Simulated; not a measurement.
# Te4Th2I4, r2SCAN +U: a self-consistent calculation at fixed positions

Program: an electronic-structure code (development build), plane waves with its own PAW datasets. The cell is strained, with displaced atoms. It was generated, and needn't be a real material.

## Input

Lengths are in Å, energies in eV and positions fractional. Keys for the starting density, mixing and convergence are left out.

```yaml
crystal:
  lattice:
    - [7.473587, 0.007613, 0.021088]
    - [3.729653, -7.044344, 0.0246]
    - [2.721427, 0.016913, -7.07223]
  atoms:
    - { symbol: Te, position: [0.106115, 0.032399, 0.668499] }
    - { symbol: Te, position: [0.892759, 0.030596, 0.375916] }
    - { symbol: Th, position: [0.143692, 0.714665, 0.019095] }
    - { symbol: Th, position: [0.869753, 0.304197, 0.978982] }
    - { symbol: Te, position: [0.670358, 0.997534, 0.111313] }
    - { symbol: Te, position: [0.340149, 0.01823, 0.854656] }
    - { symbol: I, position: [0.411767, 0.623532, 0.218402] }
    - { symbol: I, position: [0.991455, 0.614012, 0.718088] }
    - { symbol: I, position: [0.55315, 0.453546, 0.724292] }
    - { symbol: I, position: [0.015074, 0.389275, 0.291281] }
kpoints:
  mp_grid: { grid: [3, 3, 3], shift: [0.5, 0.5, 0.0] }
magnetization:
  spin_polarized: false
scf:
  occupations: { method: cold, width: 0.0183 }
  lower_state_search: "off"
hamiltonian:
  pseudopotentials: { kind: paw }
  xc: r2scan
  hubbard:
    projectors: all-electron-ortho-atomic
    sites: [{ species: Te, l: p, u_eff: 2.73 }]
basis:
  ecutwfc: 500
```

## Result

- Free energy: -84583.3746 eV per cell, -8458.3375 eV per atom (its zero depends on the PAW datasets)
- Energy extrapolated to zero smearing: -84583.3746 eV per cell
- Valence electrons: 156
- k-points at the start of the run: 14
- Spin: not polarised

Electrons near each atom are the smooth valence density's integral over a sphere (radii in Å: Te 1.40, Th 1.40, I 1.40). The spheres may overlap, only waves up to 11 Å⁻¹ are summed, and the values aren't ionic charges.

| Atom | Electrons |
|---|---|
| Te 1 | 14.32 |
| Te 2 | 14.06 |
| Th 3 | 8.55 |
| Th 4 | 8.46 |
| Te 5 | 14.13 |
| Te 6 | 14.26 |
| I 7 | 15.29 |
| I 8 | 15.15 |
| I 9 | 15.16 |
| I 10 | 15.14 |

Eigenvalues of the Hubbard occupation matrices (for one spin):

- Te 1 5p: 0.52 0.79 0.80
- Te 2 5p: 0.46 0.83 0.85
- Te 5 5p: 0.55 0.81 0.81
- Te 6 5p: 0.50 0.80 0.81

Long-wave Fourier components of the smooth valence density, as its integral over the cell times exp(-iG·r), in electrons:

| h k l | d, Å | Re | Im |
|---|---|---|---|
| 0 0 1 | 7.080 | 14.7 | 4.95 |
| 0 1 0 | 7.048 | 2.79 | -0.20 |
| 1 0 0 | 6.258 | 22.0 | -3.48 |
| 1 1 0 | 6.256 | 20.5 | -6.93 |
| 1 0 1 | 5.681 | -4.01 | -3.20 |
| 1 1 1 | 5.665 | 3.65 | -0.47 |
| 0 1 -1 | 5.005 | 3.85 | 5.15 |
| 0 1 1 | 4.985 | 3.05 | 5.93 |
| 1 1 -1 | 4.088 | -18.2 | 4.08 |
| 1 0 -1 | 4.083 | -29.3 | -1.33 |
| 1 -1 0 | 3.899 | -7.58 | 8.17 |
| 1 2 0 | 3.897 | -21.1 | 3.92 |
| 1 -1 1 | 3.751 | 34.8 | 10.2 |
| 1 2 1 | 3.737 | 28.6 | -2.99 |

This state isn't known to be the ground state.
